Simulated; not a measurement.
# NdKF2, PBE with spin-orbit coupling: a self-consistent calculation at fixed positions

Program: an electronic-structure code (development build), plane waves with its own PAW datasets. The cell is a known structure type with other elements put in, then strained and with its atoms displaced. It was generated, and needn't be a real material.

## Input

Lengths are in Å, energies in eV and positions fractional. Keys for the starting density, mixing and convergence are left out.

```yaml
crystal:
  lattice:
    - [1.803692, 3.123637, 0.001135]
    - [-1.802558, 3.122983, 0.003552]
    - [-0.004714, -2.077352, 6.453801]
  atoms:
    - { symbol: Nd, position: [0.463746, 0.552449, 0.492086], spin: 3, spin_axis: [-0.0007, -0.3064, 0.9519] }
    - { symbol: K, position: [0.094482, 0.951858, 0.979934] }
    - { symbol: F, position: [0.260119, 0.172728, 0.66278] }
    - { symbol: F, position: [0.859066, 0.714277, 0.344108] }
kpoints:
  mp_grid: { grid: [6, 6, 3], shift: [0.5, 0.5, 0.0] }
magnetization:
  noncollinear: true
  spin_orbit: true
scf:
  occupations: { method: methfessel_paxton, width: 0.0764 }
hamiltonian:
  pseudopotentials: { kind: paw_fr }
  xc: pbe
basis:
  ecutwfc: 420
```

## Result

- Free energy: -10494.9330 eV per cell, -2623.7333 eV per atom (its zero depends on the PAW datasets)
- Energy extrapolated to zero smearing: -10494.9330 eV per cell
- Valence electrons: 37
- k-points at the start of the run: 108
- Spin: spinor wavefunctions
- Total spin moment of the cell: about (-2.0, 3.6, -1.5) μB

Electrons near each atom are the smooth valence density's integral over a sphere (radii in Å: Nd 1.40, K 1.40, F 0.96). The spheres may overlap, only waves up to 11 Å⁻¹ are summed, and the values aren't ionic charges. The spin moments are the program's own, under a smooth weight round each atom that overlaps its neighbours', so an atom can show some of a neighbour's spin and they needn't add up to the total.

| Atom | Electrons | Spin moment (x, y, z), μB |
|---|---|---|
| Nd 1 | 12.09 | -1.48, 2.74, -1.10 |
| K 2 | 7.91 | -0.03, 0.06, -0.03 |
| F 3 | 6.78 | -0.09, 0.15, -0.06 |
| F 4 | 6.81 | -0.11, 0.20, -0.08 |

Long-wave Fourier components of the smooth valence density, as its integral over the cell times exp(-iG·r), in electrons:

| h k l | d, Å | Re | Im |
|---|---|---|---|
| 0 0 1 | 6.455 | -11.1 | 0.54 |
| 0 0 2 | 3.228 | 7.73 | 2.25 |
| 0 1 0 | 3.084 | -0.40 | 4.25 |
| 1 0 0 | 3.084 | 0.56 | -5.67 |
| 1 1 -1 | 3.083 | -0.81 | -0.99 |
| 1 1 0 | 2.974 | 1.58 | -1.92 |
| 1 0 -1 | 2.973 | 0.45 | 1.51 |
| 0 1 -1 | 2.970 | 1.96 | -5.19 |
| 0 1 1 | 2.627 | 16.7 | 2.81 |
| 1 0 1 | 2.624 | 15.2 | -2.91 |
| 1 1 -2 | 2.623 | 17.0 | -3.20 |
| 1 1 1 | 2.433 | 7.16 | -0.73 |
| 1 0 -2 | 2.432 | 4.43 | -5.91 |
| 0 1 -2 | 2.429 | 6.95 | 5.36 |

This state isn't known to be the ground state. An open f shell has many self-consistent states, and a run often ends in a higher one.
